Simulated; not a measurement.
# Mn2Au2Sb, a composed functional: a self-consistent calculation at fixed positions

Program: an electronic-structure code (development build), plane waves with its own PAW datasets. The cell is a crystal's, with a point defect. It was generated, and needn't be a real material.

## Input

Lengths are in Å, energies in eV and positions fractional. Keys for the starting density, mixing and convergence are left out.

```yaml
crystal:
  lattice:
    - [-6.541623, 3.337846, 3.164277]
    - [3.332737, 0.03644, 3.251688]
    - [3.259582, 3.205794, 0.109595]
  atoms:
    - { symbol: Mn, position: [0.257911, 0.819576, 0.752181] }
    - { symbol: Mn, position: [0.774635, 0.256099, 0.240827] }
    - { symbol: Au, position: [0.1404, 0.364159, 0.398254] }
    - { symbol: Au, position: [0.626958, 0.918327, 0.837126] }
    - { symbol: Sb, position: [0.48914, 0.522022, 0.491762] }
kpoints:
  mp_grid: { grid: [3, 5, 5], shift: [0.5, 0.0, 0.0] }
magnetization:
  spin_polarized: false
scf:
  occupations: { method: fermi_dirac }
  lower_state_search: "off"
hamiltonian:
  pseudopotentials: { kind: paw }
  xc: { exchange: r2scan, correlation: pbesol }
basis:
  ecutwfc: 500
```

## Result

- Free energy: -40670.0595 eV per cell, -8134.0119 eV per atom (its zero depends on the PAW datasets)
- Energy extrapolated to zero smearing: -40669.9628 eV per cell
- Valence electrons: 83
- k-points at the start of the run: 38
- Spin: not polarised

Electrons near each atom are the smooth valence density's integral over a sphere (radii in Å: Mn 1.40, Au 1.40, Sb 1.40). The spheres may overlap, only waves up to 11 Å⁻¹ are summed, and the values aren't ionic charges.

| Atom | Electrons |
|---|---|
| Mn 1 | 14.01 |
| Mn 2 | 13.86 |
| Au 3 | 17.87 |
| Au 4 | 17.86 |
| Sb 5 | 13.07 |

Long-wave Fourier components of the smooth valence density, as its integral over the cell times exp(-iG·r), in electrons:

| h k l | d, Å | Re | Im |
|---|---|---|---|
| 1 0 0 | 7.531 | -13.1 | -2.06 |
| 1 -1 -1 | 3.974 | -17.7 | -1.98 |
| 0 1 0 | 3.868 | -2.81 | -3.39 |
| 0 0 1 | 3.829 | -13.6 | 3.05 |
| 0 1 1 | 3.805 | -10.1 | 31.8 |
| 2 0 0 | 3.765 | -15.3 | -21.3 |
| 1 -1 0 | 3.746 | -13.3 | 26.0 |
| 1 0 -1 | 3.636 | -9.68 | 29.6 |
| 2 -1 -1 | 3.282 | 4.68 | 3.70 |
| 1 0 1 | 3.228 | 6.61 | -0.43 |
| 1 1 0 | 3.200 | 5.07 | -3.94 |
| 1 1 1 | 3.014 | -4.23 | -2.19 |
| 2 -1 0 | 3.002 | -10.5 | -6.81 |
| 2 0 -1 | 2.906 | -12.6 | 1.90 |

This state isn't known to be the ground state.
